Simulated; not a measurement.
# Au2CdWTe4, r2SCAN: a self-consistent calculation at fixed positions

Program: an electronic-structure code (development build), plane waves with its own PAW datasets. The cell is a known structure type with other elements put in, at an estimated volume. It was generated, and needn't be a real material.

## Input

Lengths are in Å, energies in eV and positions fractional. Keys for the starting density, mixing and convergence are left out.

```yaml
crystal:
  lattice:
    - [-3.98810202, 3.98810202, 3.4163243]
    - [3.98810202, -3.98810202, 3.4163243]
    - [3.98810202, 3.98810202, -3.4163243]
  atoms:
    - { symbol: Au, position: [0.5, 0.0, 0.5] }
    - { symbol: Au, position: [0.0, 0.5, 0.5] }
    - { symbol: Cd, position: [0.5, 0.5, 0.0] }
    - { symbol: W, position: [0.0, 0.0, 0.0] }
    - { symbol: Te, position: [0.42166, 0.42166, 0.36418] }
    - { symbol: Te, position: [0.57834, 0.94252, 0.0] }
    - { symbol: Te, position: [0.05748, 0.05748, 0.63582] }
    - { symbol: Te, position: [0.94252, 0.57834, 0.0] }
kpoints:
  mp_grid: { grid: [4, 4, 3], shift: [0.0, 0.0, 0.0] }
magnetization:
  spin_polarized: false
scf:
  occupations: { method: cold, width: 0.2606 }
  lower_state_search: "off"
hamiltonian:
  pseudopotentials: { kind: paw }
  xc: r2scan
basis:
  ecutwfc: 500
```

## Result

- Free energy: -72968.1073 eV per cell, -9121.0134 eV per atom (its zero depends on the PAW datasets)
- Energy extrapolated to zero smearing: -72968.0952 eV per cell
- Valence electrons: 136
- k-points at the start of the run: 17
- Spin: not polarised

Electrons near each atom are the smooth valence density's integral over a sphere (radii in Å: Au 1.40, Cd 1.40, W 1.40, Te 1.40). The spheres may overlap, only waves up to 11 Å⁻¹ are summed, and the values aren't ionic charges.

| Atom | Electrons |
|---|---|
| Au 1 | 17.61 |
| Au 2 | 17.61 |
| Cd 3 | 18.87 |
| W 4 | 12.35 |
| Te 5 | 14.14 |
| Te 6 | 14.14 |
| Te 7 | 14.14 |
| Te 8 | 14.14 |

Long-wave Fourier components of the smooth valence density, as its integral over the cell times exp(-iG·r), in electrons:

| h k l | d, Å | Re | Im |
|---|---|---|---|
| 0 0 1 | 5.640 | 5.23 | 0.00 |
| 1 -1 0 | 5.640 | 5.23 | 0.00 |
| 0 1 0 | 5.189 | -4.75 | 0.00 |
| 0 1 -1 | 5.189 | -4.75 | 0.00 |
| 1 0 0 | 5.189 | -4.75 | 0.00 |
| 1 0 -1 | 5.189 | -4.75 | 0.00 |
| 1 -1 1 | 3.988 | 23.6 | 0.00 |
| 1 -1 -1 | 3.988 | 23.6 | 0.00 |
| 1 1 -1 | 3.416 | 7.66 | 0.00 |
| 2 -1 -1 | 3.162 | -6.89 | -26.9 |
| 0 1 1 | 3.162 | -6.89 | 26.9 |
| 0 1 -2 | 3.162 | -6.89 | 26.9 |
| 1 0 1 | 3.162 | -6.89 | 26.9 |
| 1 0 -2 | 3.162 | -6.89 | 26.9 |

This state isn't known to be the ground state.
